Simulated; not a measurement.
# Mn4As2O10, r2SCAN: a self-consistent calculation at fixed positions

Program: an electronic-structure code (development build), plane waves with its own PAW datasets. The cell is a known structure type with other elements put in, then strained and with its atoms displaced. It was generated, and needn't be a real material.

## Input

Lengths are in Å, energies in eV and positions fractional. Keys for the starting density, mixing and convergence are left out.

```yaml
crystal:
  lattice:
    - [5.958393, -0.106535, 0.124753]
    - [1.446815, 6.635034, 0.086031]
    - [-0.088841, -1.398402, 5.393172]
  atoms:
    - { symbol: Mn, position: [0.739355, 0.49697, 0.382767] }
    - { symbol: Mn, position: [0.267705, 0.485966, 0.615357] }
    - { symbol: Mn, position: [0.251809, 0.196558, 0.034326] }
    - { symbol: Mn, position: [0.748139, 0.826357, 0.976657] }
    - { symbol: As, position: [0.763159, 0.285843, 0.858987] }
    - { symbol: As, position: [0.242289, 0.700566, 0.14509] }
    - { symbol: O, position: [0.036337, 0.137952, 0.747411] }
    - { symbol: O, position: [0.95731, 0.894713, 0.251887] }
    - { symbol: O, position: [0.616063, 0.12923, 0.941348] }
    - { symbol: O, position: [0.40036, 0.887992, 0.061968] }
    - { symbol: O, position: [0.613336, 0.337002, 0.571991] }
    - { symbol: O, position: [0.371848, 0.678145, 0.421961] }
    - { symbol: O, position: [0.25595, 0.488387, 0.931013] }
    - { symbol: O, position: [0.759835, 0.477197, 0.034333] }
    - { symbol: O, position: [0.086745, 0.296735, 0.360765] }
    - { symbol: O, position: [0.901724, 0.682776, 0.637676] }
kpoints:
  mp_grid: { grid: [3, 3, 4], shift: [0.5, 0.0, 0.0] }
magnetization:
  spin_polarized: false
scf:
  occupations: { method: fermi_dirac }
  lower_state_search: "off"
hamiltonian:
  pseudopotentials: { kind: paw }
  xc: r2scan
basis:
  ecutwfc: 500
```

## Result

- Free energy: -31013.0221 eV per cell, -1938.3139 eV per atom (its zero depends on the PAW datasets)
- Energy extrapolated to zero smearing: -31012.7730 eV per cell
- Valence electrons: 150
- k-points at the start of the run: 19
- Spin: not polarised

Electrons near each atom are the smooth valence density's integral over a sphere (radii in Å: Mn 1.40, As 1.40, O 0.95). The spheres may overlap, only waves up to 11 Å⁻¹ are summed, and the values aren't ionic charges.

| Atom | Electrons |
|---|---|
| Mn 1 | 14.63 |
| Mn 2 | 14.84 |
| Mn 3 | 14.34 |
| Mn 4 | 14.32 |
| As 5 | 17.52 |
| As 6 | 15.78 |
| O 7 | 5.66 |
| O 8 | 5.53 |
| O 9 | 5.85 |
| O 10 | 5.65 |
| O 11 | 5.68 |
| O 12 | 5.71 |
| O 13 | 5.97 |
| O 14 | 6.29 |
| O 15 | 5.52 |
| O 16 | 5.52 |

Long-wave Fourier components of the smooth valence density, as its integral over the cell times exp(-iG·r), in electrons:

| h k l | d, Å | Re | Im |
|---|---|---|---|
| 0 1 0 | 6.461 | -27.4 | -5.02 |
| 1 0 0 | 5.836 | 2.79 | 0.65 |
| 0 0 1 | 5.405 | 25.2 | -0.37 |
| 1 1 0 | 4.849 | 7.40 | 1.03 |
| 0 1 -1 | 4.752 | 7.12 | 0.27 |
| 1 0 1 | 4.085 | -14.7 | 1.10 |
| 1 -1 0 | 3.949 | 0.08 | 3.46 |
| 1 1 -1 | 3.878 | 2.45 | 2.73 |
| 1 0 -1 | 3.856 | 6.24 | 1.29 |
| 0 1 1 | 3.725 | 45.6 | -3.08 |
| 1 -1 1 | 3.518 | -12.8 | 2.84 |
| 1 1 1 | 3.391 | -27.4 | 1.27 |
| 0 2 0 | 3.230 | -12.7 | 4.37 |
| 0 2 -1 | 3.127 | -24.4 | 1.58 |

This state isn't known to be the ground state.
